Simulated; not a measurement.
# InOs, a composed functional: a self-consistent calculation at fixed positions

Program: an electronic-structure code (development build), plane waves with its own PAW datasets. The cell is a known structure type with other elements put in, at an estimated volume. It was generated, and needn't be a real material.

## Input

Lengths are in Å, energies in eV and positions fractional. Keys for the starting density, mixing and convergence are left out.

```yaml
crystal:
  lattice:
    - [0.0, 2.89478997, 2.89478997]
    - [2.89478997, 0.0, 2.89478997]
    - [2.89478997, 2.89478997, 0.0]
  atoms:
    - { symbol: In, position: [0.0, 0.0, 0.0] }
    - { symbol: Os, position: [0.25, 0.25, 0.25] }
kpoints:
  mp_grid: { grid: [5, 5, 5], shift: [0.0, 0.0, 0.0] }
magnetization:
  spin_polarized: false
scf:
  occupations: { method: fermi_dirac }
  lower_state_search: "off"
hamiltonian:
  pseudopotentials: { kind: paw }
  xc: { exchange: { rpbe: 0.76, b88: 0.24 }, correlation: pbesol }
basis:
  ecutwfc: 420
```

## Result

- Free energy: -17032.7704 eV per cell, -8516.3852 eV per atom (its zero depends on the PAW datasets)
- Energy extrapolated to zero smearing: -17032.6823 eV per cell
- Valence electrons: 29
- k-points at the start of the run: 10
- Spin: not polarised

Electrons near each atom are the smooth valence density's integral over a sphere (radii in Å: In 1.40, Os 1.40). The spheres may overlap, only waves up to 11 Å⁻¹ are summed, and the values aren't ionic charges.

| Atom | Electrons |
|---|---|
| In 1 | 11.99 |
| Os 2 | 14.87 |

Long-wave Fourier components of the smooth valence density, as its integral over the cell times exp(-iG·r), in electrons:

| h k l | d, Å | Re | Im |
|---|---|---|---|
| 0 0 1 | 3.343 | 8.26 | -10.1 |
| 0 1 0 | 3.343 | 8.26 | -10.1 |
| 1 0 0 | 3.343 | 8.26 | -10.1 |
| 1 1 1 | 3.343 | 8.26 | 10.1 |
| 0 1 1 | 2.895 | -1.47 | 0.00 |
| 1 0 1 | 2.895 | -1.47 | 0.00 |
| 1 1 0 | 2.895 | -1.47 | 0.00 |
| 0 1 -1 | 2.047 | 10.3 | 0.00 |
| 1 0 -1 | 2.047 | 10.3 | 0.00 |
| 1 1 2 | 2.047 | 10.3 | 0.00 |
| 1 -1 0 | 2.047 | 10.3 | 0.00 |
| 1 2 1 | 2.047 | 10.3 | 0.00 |
| 2 1 1 | 2.047 | 10.3 | 0.00 |
| 0 1 2 | 1.746 | 3.74 | 3.87 |

This state isn't known to be the ground state.
